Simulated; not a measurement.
# C4Ta2, r2SCAN: a self-consistent calculation at fixed positions

Program: an electronic-structure code (development build), plane waves with its own PAW datasets. The cell is a known structure type with other elements put in, at an estimated volume. It was generated, and needn't be a real material.

## Input

Lengths are in Å, energies in eV and positions fractional. Keys for the starting density, mixing and convergence are left out.

```yaml
crystal:
  lattice:
    - [4.737668, 0.0, 0.0]
    - [0.0, 4.737668, 0.0]
    - [0.0, 0.0, 3.22717]
  atoms:
    - { symbol: C, position: [0.3046, 0.3046, 0.0] }
    - { symbol: C, position: [0.1954, 0.8046, 0.5] }
    - { symbol: C, position: [0.6954, 0.6954, 0.0] }
    - { symbol: C, position: [0.8046, 0.1954, 0.5] }
    - { symbol: Ta, position: [0.0, 0.0, 0.0] }
    - { symbol: Ta, position: [0.5, 0.5, 0.5] }
kpoints:
  mp_grid: { grid: [4, 4, 6], shift: [0.0, 0.0, 0.5] }
magnetization:
  spin_polarized: false
scf:
  occupations: { method: fermi_dirac }
  lower_state_search: "off"
hamiltonian:
  pseudopotentials: { kind: paw }
  xc: r2scan
basis:
  ecutwfc: 500
```

## Result

- Free energy: -20885.3610 eV per cell, -3480.8935 eV per atom (its zero depends on the PAW datasets)
- Energy extrapolated to zero smearing: -20885.2954 eV per cell
- Valence electrons: 42
- k-points at the start of the run: 18
- Spin: not polarised

Electrons near each atom are the smooth valence density's integral over a sphere (radii in Å: C 1.06, Ta 1.40). The spheres may overlap, only waves up to 11 Å⁻¹ are summed, and the values aren't ionic charges.

| Atom | Electrons |
|---|---|
| C 1 | 3.84 |
| C 2 | 3.84 |
| C 3 | 3.84 |
| C 4 | 3.84 |
| Ta 5 | 11.99 |
| Ta 6 | 11.99 |

Long-wave Fourier components of the smooth valence density, as its integral over the cell times exp(-iG·r), in electrons:

| h k l | d, Å | Re | Im |
|---|---|---|---|
| 1 1 0 | 3.350 | 15.9 | 0.00 |
| 1 -1 0 | 3.350 | 15.9 | 0.00 |
| 0 1 1 | 2.667 | 8.55 | 0.00 |
| 0 1 -1 | 2.667 | 8.55 | 0.00 |
| 1 0 1 | 2.667 | 8.55 | 0.00 |
| 1 0 -1 | 2.667 | 8.55 | 0.00 |
| 0 2 0 | 2.369 | 4.21 | 0.00 |
| 2 0 0 | 2.369 | 4.21 | 0.00 |
| 1 1 1 | 2.324 | -5.90 | 0.00 |
| 1 1 -1 | 2.324 | -5.90 | 0.00 |
| 1 -1 1 | 2.324 | 5.90 | 0.00 |
| 1 -1 -1 | 2.324 | 5.90 | 0.00 |
| 1 2 0 | 2.119 | 3.18 | 0.00 |
| 1 -2 0 | 2.119 | -3.18 | 0.00 |

This state isn't known to be the ground state.
